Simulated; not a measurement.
# NiCr2S4, PBEsol: a self-consistent calculation at fixed positions

Program: an electronic-structure code (development build), plane waves with its own PAW datasets. The cell is a crystal's, with a point defect. It was generated, and needn't be a real material.

## Input

Lengths are in Å, energies in eV and positions fractional. Keys for the starting density, mixing and convergence are left out.

```yaml
crystal:
  lattice:
    - [0.100035, 3.343904, -0.028551]
    - [5.655851, 0.173745, 0.037533]
    - [-2.71591, 1.634557, -5.367353]
  atoms:
    - { symbol: Ni, position: [0.494953, 0.503229, 0.006104] }
    - { symbol: Cr, position: [0.254263, 0.759192, 0.517006] }
    - { symbol: Cr, position: [0.732996, 0.23692, 0.495572] }
    - { symbol: S, position: [0.860553, 0.482362, 0.270264] }
    - { symbol: S, position: [0.12773, 0.52498, 0.72702] }
    - { symbol: S, position: [0.361401, 0.938264, 0.242943] }
    - { symbol: S, position: [0.636518, 0.053903, 0.771482] }
kpoints:
  mp_grid: { grid: [6, 4, 4], shift: [0.5, 0.0, 0.0] }
magnetization:
  spin_polarized: false
scf:
  occupations: { method: fermi_dirac, width: 0.0291 }
  lower_state_search: "off"
hamiltonian:
  pseudopotentials: { kind: paw }
  xc: pbesol
basis:
  ecutwfc: 420
```

## Result

- Free energy: -16046.1152 eV per cell, -2292.3022 eV per atom (its zero depends on the PAW datasets)
- Energy extrapolated to zero smearing: -16046.1035 eV per cell
- Valence electrons: 70
- k-points at the start of the run: 48
- Spin: not polarised

Electrons near each atom are the smooth valence density's integral over a sphere (radii in Å: Ni 1.38, Cr 1.40, S 1.32). The spheres may overlap, only waves up to 11 Å⁻¹ are summed, and the values aren't ionic charges.

| Atom | Electrons |
|---|---|
| Ni 1 | 18.06 |
| Cr 2 | 14.03 |
| Cr 3 | 13.88 |
| S 4 | 5.59 |
| S 5 | 5.62 |
| S 6 | 5.52 |
| S 7 | 5.47 |

Long-wave Fourier components of the smooth valence density, as the integral over the cell of the density times exp(-iG·r), in electrons:

| h k l | d, Å | Re | Im |
|---|---|---|---|
| 0 0 1 | 5.334 | -8.26 | 0.28 |
| 0 1 0 | 5.000 | -14.8 | 0.75 |
| 0 1 -1 | 4.983 | -16.1 | -0.54 |
| 1 0 1 | 3.203 | -12.3 | 0.46 |
| 1 0 0 | 3.170 | -15.1 | -0.40 |
| 0 1 1 | 3.015 | -13.8 | 0.81 |
| 0 1 -2 | 3.004 | -15.0 | -1.64 |
| 1 1 0 | 2.954 | 27.3 | 1.02 |
| 0 2 -1 | 2.824 | 26.5 | 0.96 |
| 1 -1 1 | 2.801 | 26.0 | -0.05 |
| 0 0 2 | 2.667 | 21.8 | -2.05 |
| 1 1 1 | 2.604 | -10.6 | -0.57 |
| 1 1 -1 | 2.564 | 2.72 | -0.64 |
| 0 2 0 | 2.500 | 2.16 | -0.93 |

This state isn't known to be the ground state. Spin polarisation was switched off, and a magnetic state may lie much lower.
